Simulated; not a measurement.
# Mn2Ti2O6, r2SCAN: a self-consistent calculation at fixed positions

Program: an electronic-structure code (development build), plane waves with its own PAW datasets. The cell matches entry 9005866 of the Crystallography Open Database, at 1.043 times its volume per atom.

## Input

Lengths are in Å, energies in eV and positions fractional. Keys for the starting density, mixing and convergence are left out.

```yaml
crystal:
  lattice:
    - [2.638968, 4.570824, 0.0]
    - [-2.638968, 4.570824, 0.0]
    - [-2.638968, 1.523605, 4.630661]
  atoms:
    - { symbol: Mn, position: [0.27616, 0.44768, 0.82848] }
    - { symbol: Mn, position: [0.77616, 0.44768, 0.32848] }
    - { symbol: Ti, position: [0.0, 0.0, 0.0] }
    - { symbol: Ti, position: [0.5, 0.0, 0.5] }
    - { symbol: O, position: [0.1235, 0.1558, 0.1902] }
    - { symbol: O, position: [0.7207, 0.9333, 0.1902] }
    - { symbol: O, position: [0.346, 0.5305, 0.1902] }
    - { symbol: O, position: [0.2207, 0.1558, 0.6902] }
    - { symbol: O, position: [0.846, 0.9333, 0.6902] }
    - { symbol: O, position: [0.6235, 0.5305, 0.6902] }
kpoints:
  mp_grid: { grid: [4, 5, 4], shift: [0.5, 0.5, 0.5] }
magnetization:
  spin_polarized: false
scf:
  occupations: { method: fermi_dirac }
  lower_state_search: "off"
hamiltonian:
  pseudopotentials: { kind: paw }
  xc: r2scan
basis:
  ecutwfc: 500
```

## Result

- Free energy: -16233.0947 eV per cell, -1623.3095 eV per atom (its zero depends on the PAW datasets)
- Energy extrapolated to zero smearing: -16232.8982 eV per cell
- Valence electrons: 90
- k-points at the start of the run: 40
- Spin: not polarised

Electrons near each atom are the smooth valence density's integral over a sphere (radii in Å: Mn 1.40, Ti 1.40, O 0.95). The spheres may overlap, only waves up to 11 Å⁻¹ are summed, and the values aren't ionic charges.

| Atom | Electrons |
|---|---|
| Mn 1 | 14.13 |
| Mn 2 | 14.13 |
| Ti 3 | 11.72 |
| Ti 4 | 11.72 |
| O 5 | 5.72 |
| O 6 | 5.72 |
| O 7 | 5.72 |
| O 8 | 5.72 |
| O 9 | 5.72 |
| O 10 | 5.72 |

Long-wave Fourier components of the smooth valence density, as its integral over the cell times exp(-iG·r), in electrons:

| h k l | d, Å | Re | Im |
|---|---|---|---|
| 0 1 0 | 3.818 | -0.34 | -9.83 |
| 1 0 -1 | 3.818 | -0.34 | -9.84 |
| 1 1 1 | 3.818 | -0.34 | 9.84 |
| 1 1 -1 | 2.765 | 24.5 | 13.5 |
| 0 1 2 | 2.765 | 24.5 | -13.5 |
| 1 0 1 | 2.765 | 24.5 | -13.5 |
| 1 2 1 | 2.639 | 20.8 | 0.00 |
| 1 -1 -1 | 2.639 | 20.8 | 0.00 |
| 2 1 0 | 2.639 | 20.8 | 0.00 |
| 0 0 2 | 2.315 | -14.1 | -0.49 |
| 1 2 0 | 2.293 | -15.1 | 5.95 |
| 1 2 2 | 2.293 | 15.1 | 5.95 |
| 1 -1 0 | 2.293 | 15.1 | 5.95 |
| 1 -1 -2 | 2.293 | -15.1 | 5.95 |

This state isn't known to be the ground state.
